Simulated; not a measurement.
# O6Cr2, PBE with spin-orbit coupling: a self-consistent calculation at fixed positions

Program: an electronic-structure code (development build), plane waves with its own PAW datasets. The cell is strained, with displaced atoms. It was generated, and needn't be a real material.

## Input

Lengths are in Å, energies in eV and positions fractional. Keys for the starting density, mixing and convergence are left out.

```yaml
crystal:
  lattice:
    - [2.39835549, 4.4576686, 0.05318487]
    - [2.33321819, -4.42121395, -0.05096228]
    - [-0.00266534, -0.06989799, -5.82858336]
  atoms:
    - { symbol: O, position: [0.14316508, 0.46363746, 0.75290777] }
    - { symbol: O, position: [0.44683799, 0.13481437, 0.25739592] }
    - { symbol: Cr, position: [0.89739748, 0.0920378, 0.74875069] }
    - { symbol: Cr, position: [0.10742116, 0.9064307, 0.25437133] }
    - { symbol: O, position: [0.89088455, 0.88703687, 0.00215396] }
    - { symbol: O, position: [0.89270581, 0.87944057, 0.49735571] }
    - { symbol: O, position: [0.65361299, 0.21247586, 0.74355654] }
    - { symbol: O, position: [0.20160399, 0.65945662, 0.25119872] }
kpoints:
  mp_grid: { grid: [4, 4, 3], shift: [0.0, 0.5, 0.5] }
magnetization:
  noncollinear: true
  spin_orbit: true
scf:
  occupations: { method: methfessel_paxton, width: 0.1187 }
hamiltonian:
  pseudopotentials: { kind: paw_fr }
  xc: pbe
basis:
  ecutwfc: 420
```

## Result

- Free energy: -10154.8625 eV per cell, -1269.3578 eV per atom (its zero depends on the PAW datasets)
- Energy extrapolated to zero smearing: -10154.8625 eV per cell
- Valence electrons: 64
- k-points at the start of the run: 24
- Spin: spinor wavefunctions, with every site's spin moment under 0.01 μB

Electrons near each atom are the smooth valence density's integral over a sphere (radii in Å: O 0.95, Cr 1.40). The spheres may overlap, only waves up to 11 Å⁻¹ are summed, and the values aren't ionic charges.

| Atom | Electrons |
|---|---|
| O 1 | 5.68 |
| O 2 | 5.95 |
| Cr 3 | 16.14 |
| Cr 4 | 17.35 |
| O 5 | 5.71 |
| O 6 | 5.70 |
| O 7 | 5.57 |
| O 8 | 5.72 |

Long-wave Fourier components of the smooth valence density, as its integral over the cell times exp(-iG·r), in electrons:

| h k l | d, Å | Re | Im |
|---|---|---|---|
| 0 0 1 | 5.827 | -0.85 | -0.15 |
| 1 -1 0 | 4.438 | 3.44 | -1.35 |
| 1 0 0 | 4.201 | 22.1 | -0.13 |
| 0 1 0 | 4.149 | 22.5 | 1.35 |
| 1 -1 -1 | 3.572 | 25.0 | 0.68 |
| 1 -1 1 | 3.491 | -24.4 | 0.98 |
| 1 0 -1 | 3.427 | 18.3 | -3.30 |
| 0 1 1 | 3.397 | 16.7 | -4.09 |
| 1 0 1 | 3.389 | -18.1 | 3.38 |
| 0 1 -1 | 3.363 | -17.4 | 4.11 |
| 0 0 2 | 2.914 | -26.5 | 0.67 |
| 2 -1 0 | 2.526 | 5.80 | 13.6 |
| 1 -2 0 | 2.492 | 7.00 | -13.6 |
| 1 -1 -2 | 2.463 | 12.2 | -0.02 |

This state isn't known to be the ground state.
